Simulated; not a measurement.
# As2Zr2Be2, r2SCAN: a self-consistent calculation at fixed positions

Program: an electronic-structure code (development build), plane waves with its own PAW datasets. The cell is a known structure type with other elements put in, then strained and with its atoms displaced. It was generated, and needn't be a real material.

## Input

Lengths are in Å, energies in eV and positions fractional. Keys for the starting density, mixing and convergence are left out.

```yaml
crystal:
  lattice:
    - [3.991134, -0.025096, 0.036806]
    - [-0.025096, 3.938272, -0.024615]
    - [0.061055, -0.040833, 6.678416]
  atoms:
    - { symbol: As, position: [0.005819, 0.505706, 0.775542] }
    - { symbol: As, position: [0.491796, 0.992402, 0.231826] }
    - { symbol: Zr, position: [0.982487, 0.498131, 0.366239] }
    - { symbol: Zr, position: [0.504732, 0.970885, 0.631071] }
    - { symbol: Be, position: [0.040258, 0.005377, 0.006136] }
    - { symbol: Be, position: [0.465632, 0.546445, 0.020345] }
kpoints:
  mp_grid: { grid: [5, 5, 3], shift: [0.0, 0.0, 0.0] }
magnetization:
  spin_polarized: false
scf:
  occupations: { method: fermi_dirac }
  lower_state_search: "off"
hamiltonian:
  pseudopotentials: { kind: paw }
  xc: r2scan
basis:
  ecutwfc: 500
```

## Result

- Free energy: -18307.8032 eV per cell, -3051.3005 eV per atom (its zero depends on the PAW datasets)
- Energy extrapolated to zero smearing: -18307.7422 eV per cell
- Valence electrons: 58
- k-points at the start of the run: 38
- Spin: not polarised

Electrons near each atom are the smooth valence density's integral over a sphere (radii in Å: As 1.40, Zr 1.40, Be 1.31). The spheres may overlap, only waves up to 11 Å⁻¹ are summed, and the values aren't ionic charges.

| Atom | Electrons |
|---|---|
| As 1 | 14.24 |
| As 2 | 14.35 |
| Zr 3 | 9.97 |
| Zr 4 | 9.97 |
| Be 5 | 1.69 |
| Be 6 | 1.75 |

Long-wave Fourier components of the smooth valence density, as its integral over the cell times exp(-iG·r), in electrons:

| h k l | d, Å | Re | Im |
|---|---|---|---|
| 0 0 1 | 6.677 | -6.94 | -0.47 |
| 1 0 0 | 3.990 | -0.04 | -0.41 |
| 0 1 0 | 3.938 | -0.11 | 2.60 |
| 1 0 1 | 3.453 | 0.84 | 10.5 |
| 0 1 -1 | 3.410 | 0.34 | 11.1 |
| 1 0 -1 | 3.398 | 0.40 | -12.8 |
| 0 1 1 | 3.374 | -1.28 | -12.1 |
| 0 0 2 | 3.339 | -20.4 | 0.69 |
| 1 -1 0 | 2.821 | -29.4 | 0.74 |
| 1 1 0 | 2.785 | -29.0 | -1.94 |
| 1 -1 1 | 2.619 | 3.41 | -0.15 |
| 1 0 2 | 2.584 | -0.37 | 15.1 |
| 1 -1 -1 | 2.578 | 5.51 | -0.41 |
| 1 1 1 | 2.575 | 3.05 | 0.82 |

This state isn't known to be the ground state.
